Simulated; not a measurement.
# NiGeHo, PBE: a self-consistent calculation at fixed positions

Program: an electronic-structure code (development build), plane waves with its own PAW datasets. The cell is a known structure type with other elements put in, at an estimated volume. It was generated, and needn't be a real material.

## Input

Lengths are in Å, energies in eV and positions fractional. Keys for the starting density, mixing and convergence are left out.

```yaml
crystal:
  lattice:
    - [0.0, 2.986721, 2.986721]
    - [2.986721, 0.0, 2.986721]
    - [2.986721, 2.986721, 0.0]
  atoms:
    - { symbol: Ni, position: [0.25, 0.25, 0.25] }
    - { symbol: Ge, position: [0.0, 0.0, 0.0] }
    - { symbol: Ho, position: [0.5, 0.5, 0.5] }
kpoints:
  mp_grid: { grid: [5, 5, 5], shift: [0.0, 0.0, 0.0] }
magnetization:
  spin_polarized: false
scf:
  occupations: { method: fermi_dirac }
  lower_state_search: "off"
hamiltonian:
  pseudopotentials: { kind: paw }
  xc: pbe
basis:
  ecutwfc: 420
```

## Result

- Free energy: -21452.9627 eV per cell, -7150.9876 eV per atom (its zero depends on the PAW datasets)
- Energy extrapolated to zero smearing: -21452.6326 eV per cell
- Valence electrons: 53
- k-points at the start of the run: 10
- Spin: not polarised

Electrons near each atom are the smooth valence density's integral over a sphere (radii in Å: Ni 1.38, Ge 1.40, Ho 1.40). The spheres may overlap, only waves up to 11 Å⁻¹ are summed, and the values aren't ionic charges.

| Atom | Electrons |
|---|---|
| Ni 1 | 18.05 |
| Ge 2 | 13.18 |
| Ho 3 | 19.25 |

Long-wave Fourier components of the smooth valence density, as the integral over the cell of the density times exp(-iG·r), in electrons:

| h k l | d, Å | Re | Im |
|---|---|---|---|
| 0 0 1 | 3.449 | -4.39 | -14.5 |
| 0 1 0 | 3.449 | -4.39 | -14.5 |
| 1 0 0 | 3.449 | -4.39 | -14.5 |
| 1 1 1 | 3.449 | -4.39 | 14.5 |
| 0 1 1 | 2.987 | 9.57 | 0.00 |
| 1 0 1 | 2.987 | 9.57 | 0.00 |
| 1 1 0 | 2.987 | 9.57 | 0.00 |
| 0 1 -1 | 2.112 | 28.5 | 0.00 |
| 1 0 -1 | 2.112 | 28.5 | 0.00 |
| 1 1 2 | 2.112 | 28.5 | 0.00 |
| 1 2 1 | 2.112 | 28.5 | 0.00 |
| 1 -1 0 | 2.112 | 28.5 | 0.00 |
| 2 1 1 | 2.112 | 28.5 | 0.00 |
| 0 1 2 | 1.801 | -1.52 | 9.46 |

This state isn't known to be the ground state. Spin polarisation was switched off, and a magnetic state may lie much lower.
